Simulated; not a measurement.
# COSH4, r2SCAN: a self-consistent calculation at fixed positions

Program: an electronic-structure code (development build), plane waves with its own PAW datasets. The system is an isolated atom, molecule or cluster in a periodic box.

## Input

Lengths are in Å, energies in eV and positions fractional. Keys for the starting density, mixing and convergence are left out.

```yaml
crystal:
  lattice:
    - [12.32772, 0.0, 0.0]
    - [0.0, 10.841556, 0.0]
    - [0.0, 0.0, 12.236602]
  atoms:
    - { symbol: C, position: [0.5563635, 0.511799688, 0.448931494] }
    - { symbol: O, position: [0.510461877, 0.420378439, 0.511485453] }
    - { symbol: S, position: [0.47391044, 0.500994053, 0.627547237] }
    - { symbol: H, position: [0.63030014, 0.56191801, 0.473956788] }
    - { symbol: H, position: [0.592376424, 0.457776369, 0.372452763] }
    - { symbol: H, position: [0.505838938, 0.579621561, 0.416084232] }
    - { symbol: H, position: [0.36969986, 0.499695517, 0.605400208] }
kpoints:
  mp_grid: { grid: [1, 1, 1], shift: [0.0, 0.0, 0.0] }
magnetization:
  spin_polarized: false
scf:
  occupations: { method: fermi_dirac }
  lower_state_search: "off"
hamiltonian:
  pseudopotentials: { kind: paw }
  xc: r2scan
basis:
  ecutwfc: 500
```

## Result

- Free energy: -1787.9118 eV per cell, -255.4160 eV per atom (its zero depends on the PAW datasets)
- Energy extrapolated to zero smearing: -1787.9118 eV per cell
- Valence electrons: 20
- k-points at the start of the run: 1
- Spin: not polarised

Electrons near each atom are the smooth valence density's integral over a sphere (radii in Å: C 1.06, O 0.95, S 1.32, H 0.66). The spheres may overlap, only waves up to 11 Å⁻¹ are summed, and the values aren't ionic charges.

| Atom | Electrons |
|---|---|
| C 1 | 4.85 |
| O 2 | 5.89 |
| S 3 | 5.76 |
| H 4 | 0.87 |
| H 5 | 0.78 |
| H 6 | 0.95 |
| H 7 | 0.80 |

Long-wave Fourier components of the smooth valence density, as its integral over the cell times exp(-iG·r), in electrons:

| h k l | d, Å | Re | Im |
|---|---|---|---|
| 1 0 0 | 12.328 | -18.3 | 1.39 |
| 0 0 1 | 12.237 | -16.7 | 2.59 |
| 0 1 0 | 10.842 | -18.1 | -2.03 |
| 1 0 1 | 8.685 | 17.2 | -3.99 |
| 1 0 -1 | 8.685 | 13.4 | 0.91 |
| 1 1 0 | 8.141 | 16.5 | 0.81 |
| 1 -1 0 | 8.141 | 16.6 | -3.31 |
| 0 1 1 | 8.115 | 15.5 | -0.43 |
| 0 1 -1 | 8.115 | 14.7 | 4.35 |
| 1 1 1 | 6.778 | -15.9 | 1.63 |
| 1 1 -1 | 6.778 | -11.6 | -2.86 |
| 1 -1 1 | 6.778 | -15.3 | 5.67 |
| 1 -1 -1 | 6.778 | -12.5 | 1.12 |
| 2 0 0 | 6.164 | 14.1 | -2.33 |

This state isn't known to be the ground state.
